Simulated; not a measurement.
# Pr2O2I2, a composed functional: a self-consistent calculation at fixed positions

Program: an electronic-structure code (development build), plane waves with its own PAW datasets. The cell is strained, with displaced atoms. It was generated, and needn't be a real material.

## Input

Lengths are in Å, energies in eV and positions fractional. Keys for the starting density, mixing and convergence are left out.

```yaml
crystal:
  lattice:
    - [3.974086, 0.012329, 0.06807]
    - [0.012329, 4.029289, 0.022714]
    - [0.152633, 0.050932, 9.122667]
  atoms:
    - { symbol: Pr, position: [0.978809, 0.528204, 0.133148] }
    - { symbol: Pr, position: [0.459753, 0.015397, 0.86143] }
    - { symbol: O, position: [0.00286, 0.028954, 0.003911] }
    - { symbol: O, position: [0.513612, 0.513045, 0.005763] }
    - { symbol: I, position: [0.982765, 0.479132, 0.679259] }
    - { symbol: I, position: [0.511498, 0.030046, 0.326649] }
kpoints:
  mp_grid: { grid: [5, 5, 2], shift: [0.0, 0.5, 0.5] }
magnetization:
  spin_polarized: false
scf:
  occupations: { method: gaussian, width: 0.1688 }
  lower_state_search: "off"
hamiltonian:
  pseudopotentials: { kind: paw }
  xc: { exchange: { rpbe: 0.33, b88: 0.67 }, correlation: pbesol }
basis:
  ecutwfc: 420
```

## Result

- Free energy: -30163.8645 eV per cell, -5027.3108 eV per atom (its zero depends on the PAW datasets)
- Energy extrapolated to zero smearing: -30163.6041 eV per cell
- Valence electrons: 72
- k-points at the start of the run: 25
- Spin: not polarised

Electrons near each atom are the smooth valence density's integral over a sphere (radii in Å: Pr 1.40, O 0.95, I 1.40). The spheres may overlap, only waves up to 11 Å⁻¹ are summed, and the values aren't ionic charges.

| Atom | Electrons |
|---|---|
| Pr 1 | 10.54 |
| Pr 2 | 10.51 |
| O 3 | 5.72 |
| O 4 | 5.70 |
| I 5 | 15.20 |
| I 6 | 15.18 |

Long-wave Fourier components of the smooth valence density, as its integral over the cell times exp(-iG·r), in electrons:

| h k l | d, Å | Re | Im |
|---|---|---|---|
| 0 0 1 | 9.118 | 12.8 | 0.15 |
| 0 0 2 | 4.559 | -7.50 | -0.12 |
| 0 1 0 | 4.029 | -0.09 | -3.90 |
| 1 0 0 | 3.972 | 0.14 | 1.69 |
| 0 1 1 | 3.700 | 0.37 | -8.61 |
| 1 0 1 | 3.688 | 2.43 | 9.50 |
| 0 1 -1 | 3.670 | -1.44 | 11.8 |
| 1 0 -1 | 3.598 | -0.97 | -11.7 |
| 1 0 2 | 3.046 | 2.26 | -28.1 |
| 0 0 3 | 3.039 | 19.5 | -2.47 |
| 0 1 2 | 3.036 | 2.29 | 29.1 |
| 0 1 -2 | 3.003 | -1.85 | -25.7 |
| 1 0 -2 | 2.946 | -2.55 | 25.8 |
| 1 1 0 | 2.837 | -20.3 | -1.98 |

This state isn't known to be the ground state.
